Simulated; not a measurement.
# Sb6Pt2Cs2, PBE: a self-consistent calculation at fixed positions

Program: an electronic-structure code (development build), plane waves with its own PAW datasets. The cell is a known structure type with other elements put in, then strained and with its atoms displaced. It was generated, and needn't be a real material.

## Input

Lengths are in Å, energies in eV and positions fractional. Keys for the starting density, mixing and convergence are left out.

```yaml
crystal:
  lattice:
    - [3.55108, 6.327648, 0.014834]
    - [-3.767385, 6.452531, 0.060493]
    - [-0.039148, 0.037289, 6.280382]
  atoms:
    - { symbol: Sb, position: [0.189525, 0.696678, 0.258698] }
    - { symbol: Sb, position: [0.34618, 0.81298, 0.76846] }
    - { symbol: Sb, position: [0.171013, 0.156993, 0.256603] }
    - { symbol: Sb, position: [0.813109, 0.326443, 0.773154] }
    - { symbol: Sb, position: [0.666672, 0.129497, 0.286513] }
    - { symbol: Sb, position: [0.81946, 0.833727, 0.766795] }
    - { symbol: Pt, position: [0.007377, 0.976997, 0.023268] }
    - { symbol: Pt, position: [0.016079, 0.967418, 0.510129] }
    - { symbol: Cs, position: [0.293264, 0.336848, 0.746862] }
    - { symbol: Cs, position: [0.702357, 0.652703, 0.262485] }
kpoints:
  mp_grid: { grid: [3, 3, 3], shift: [0.0, 0.5, 0.5] }
magnetization:
  spin_polarized: false
scf:
  occupations: { method: fermi_dirac }
  lower_state_search: "off"
hamiltonian:
  pseudopotentials: { kind: paw }
  xc: pbe
basis:
  ecutwfc: 420
```

## Result

- Free energy: -75294.4203 eV per cell, -7529.4420 eV per atom (its zero depends on the PAW datasets)
- Energy extrapolated to zero smearing: -75294.3266 eV per cell
- Valence electrons: 144
- k-points at the start of the run: 14
- Spin: not polarised

Electrons near each atom are the smooth valence density's integral over a sphere (radii in Å: Sb 1.40, Pt 1.40, Cs 1.40). The spheres may overlap, only waves up to 11 Å⁻¹ are summed, and the values aren't ionic charges.

| Atom | Electrons |
|---|---|
| Sb 1 | 13.46 |
| Sb 2 | 13.09 |
| Sb 3 | 13.09 |
| Sb 4 | 13.02 |
| Sb 5 | 13.08 |
| Sb 6 | 13.10 |
| Pt 7 | 17.38 |
| Pt 8 | 17.36 |
| Cs 9 | 6.73 |
| Cs 10 | 6.73 |

Long-wave Fourier components of the smooth valence density, as its integral over the cell times exp(-iG·r), in electrons:

| h k l | d, Å | Re | Im |
|---|---|---|---|
| 0 1 0 | 6.443 | 41.4 | 9.00 |
| 1 1 0 | 6.387 | 38.3 | 2.04 |
| 0 0 1 | 6.280 | -0.25 | -1.21 |
| 1 0 0 | 6.257 | 35.5 | -1.55 |
| 0 1 1 | 4.535 | -9.46 | -4.86 |
| 1 1 1 | 4.504 | 9.48 | -4.86 |
| 0 1 -1 | 4.460 | 7.12 | 7.63 |
| 1 1 -1 | 4.452 | -8.90 | -2.62 |
| 1 0 -1 | 4.443 | 13.8 | 3.18 |
| 1 0 1 | 4.422 | -11.1 | -1.63 |
| 1 2 0 | 3.735 | 12.6 | 15.3 |
| 1 -1 0 | 3.657 | 12.4 | -3.24 |
| 2 1 0 | 3.627 | 11.1 | -4.39 |
| 1 2 1 | 3.234 | 5.80 | -2.98 |

This state isn't known to be the ground state.
